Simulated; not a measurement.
# LiSi3Ni, a composed functional: a self-consistent calculation at fixed positions

Program: an electronic-structure code (development build), plane waves with its own PAW datasets. The cell is a known structure type with other elements put in, then strained and with its atoms displaced. It was generated, and needn't be a real material.

## Input

Lengths are in Å, energies in eV and positions fractional. Keys for the starting density, mixing and convergence are left out.

```yaml
crystal:
  lattice:
    - [0.018195, 3.975552, -0.027495]
    - [4.195098, 0.018195, 0.09545]
    - [1.985307, 2.031826, -5.090996]
  atoms:
    - { symbol: Li, position: [0.647321, 0.616123, 0.729352] }
    - { symbol: Si, position: [0.755078, 0.27856, 0.504282] }
    - { symbol: Si, position: [0.236288, 0.753592, 0.487383] }
    - { symbol: Ni, position: [0.00976, 0.02305, 0.997949] }
    - { symbol: Si, position: [0.407944, 0.358931, 0.210007] }
kpoints:
  mp_grid: { grid: [5, 5, 4], shift: [0.0, 0.0, 0.5] }
magnetization:
  spin_polarized: false
scf:
  occupations: { method: fermi_dirac }
  lower_state_search: "off"
hamiltonian:
  pseudopotentials: { kind: paw }
  xc: { exchange: { b88: 0.85, rpbe: 0.15 }, correlation: pbe }
basis:
  ecutwfc: 420
```

## Result

- Free energy: -7964.9946 eV per cell, -1592.9989 eV per atom (its zero depends on the PAW datasets)
- Energy extrapolated to zero smearing: -7964.9249 eV per cell
- Valence electrons: 33
- k-points at the start of the run: 50
- Spin: not polarised

Electrons near each atom are the smooth valence density's integral over a sphere (radii in Å: Li 1.40, Si 1.40, Ni 1.38). The spheres may overlap, only waves up to 11 Å⁻¹ are summed, and the values aren't ionic charges.

| Atom | Electrons |
|---|---|
| Li 1 | 3.41 |
| Si 2 | 3.21 |
| Si 3 | 3.18 |
| Ni 4 | 16.97 |
| Si 5 | 3.27 |

Long-wave Fourier components of the smooth valence density, as its integral over the cell times exp(-iG·r), in electrons:

| h k l | d, Å | Re | Im |
|---|---|---|---|
| 0 0 1 | 5.120 | 11.4 | 0.04 |
| 0 1 0 | 3.944 | 11.8 | -2.20 |
| 0 1 1 | 3.817 | 12.5 | -3.08 |
| 1 0 1 | 3.723 | 11.6 | -1.07 |
| 1 0 0 | 3.688 | 12.3 | -0.11 |
| 1 1 1 | 2.898 | 14.1 | -2.26 |
| 1 -1 0 | 2.871 | 14.1 | 0.21 |
| 0 1 -1 | 2.709 | 14.6 | -1.44 |
| 1 0 2 | 2.608 | 14.5 | -0.97 |
| 0 1 2 | 2.589 | 13.9 | -1.64 |
| 1 0 -1 | 2.572 | 14.2 | -0.66 |
| 0 0 2 | 2.560 | 11.5 | -0.32 |
| 1 -1 1 | 2.550 | 13.6 | 2.55 |
| 1 1 0 | 2.546 | 13.1 | -3.79 |

This state isn't known to be the ground state.
